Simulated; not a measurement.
# Bi2O4Br2Sr2, r2SCAN: a self-consistent calculation at fixed positions

Program: an electronic-structure code (development build), plane waves with its own PAW datasets. The cell is strained, with displaced atoms. It was generated, and needn't be a real material.

## Input

Lengths are in Å, energies in eV and positions fractional. Keys for the starting density, mixing and convergence are left out.

```yaml
crystal:
  lattice:
    - [5.824579, -0.018576, 0.052376]
    - [2.932941, -6.321224, -0.196063]
    - [-0.051272, -0.195691, -5.743928]
  atoms:
    - { symbol: Bi, position: [0.086299, 0.830201, 0.757115] }
    - { symbol: Bi, position: [0.915691, 0.164748, 0.23341] }
    - { symbol: O, position: [0.244136, 0.007054, 0.993338] }
    - { symbol: O, position: [0.75215, 0.998983, 0.494284] }
    - { symbol: O, position: [0.756002, 0.005447, 0.005407] }
    - { symbol: O, position: [0.246298, 0.989837, 0.500813] }
    - { symbol: Br, position: [0.740966, 0.520043, 0.752057] }
    - { symbol: Br, position: [0.252441, 0.483552, 0.24663] }
    - { symbol: Sr, position: [0.389386, 0.219699, 0.765233] }
    - { symbol: Sr, position: [0.600519, 0.794669, 0.262151] }
kpoints:
  mp_grid: { grid: [4, 3, 3], shift: [0.0, 0.5, 0.5] }
magnetization:
  spin_polarized: false
scf:
  occupations: { method: gaussian, width: 0.117 }
  lower_state_search: "off"
hamiltonian:
  pseudopotentials: { kind: paw }
  xc: r2scan
basis:
  ecutwfc: 500
```

## Result

- Free energy: -39802.8260 eV per cell, -3980.2826 eV per atom (its zero depends on the PAW datasets)
- Energy extrapolated to zero smearing: -39802.8260 eV per cell
- Valence electrons: 88
- k-points at the start of the run: 19
- Spin: not polarised

Electrons near each atom are the smooth valence density's integral over a sphere (radii in Å: Bi 1.40, O 0.95, Br 1.40, Sr 1.40). The spheres may overlap, only waves up to 11 Å⁻¹ are summed, and the values aren't ionic charges.

| Atom | Electrons |
|---|---|
| Bi 1 | 12.64 |
| Bi 2 | 12.69 |
| O 3 | 5.68 |
| O 4 | 5.65 |
| O 5 | 5.69 |
| O 6 | 5.66 |
| Br 7 | 6.12 |
| Br 8 | 6.12 |
| Sr 9 | 8.08 |
| Sr 10 | 8.10 |

Long-wave Fourier components of the smooth valence density, as the integral over the cell of the density times exp(-iG·r), in electrons:

| h k l | d, Å | Re | Im |
|---|---|---|---|
| 0 1 0 | 6.301 | 27.6 | 0.11 |
| 0 0 1 | 5.733 | 2.10 | -0.11 |
| 1 1 0 | 5.301 | 8.74 | 0.33 |
| 1 0 0 | 5.272 | 8.61 | -0.48 |
| 0 1 1 | 4.394 | -6.09 | -3.38 |
| 0 1 -1 | 4.101 | 7.01 | -1.42 |
| 1 0 -1 | 3.971 | -8.19 | -0.45 |
| 1 1 1 | 3.917 | -7.07 | 0.50 |
| 1 1 -1 | 3.868 | 9.08 | 0.26 |
| 1 0 1 | 3.795 | 10.8 | -0.35 |
| 1 2 0 | 3.419 | 6.74 | -0.26 |
| 1 -1 0 | 3.395 | 5.25 | 0.42 |
| 0 2 0 | 3.150 | 7.58 | 0.32 |
| 1 -1 -1 | 3.010 | -29.9 | -0.72 |

This state isn't known to be the ground state.
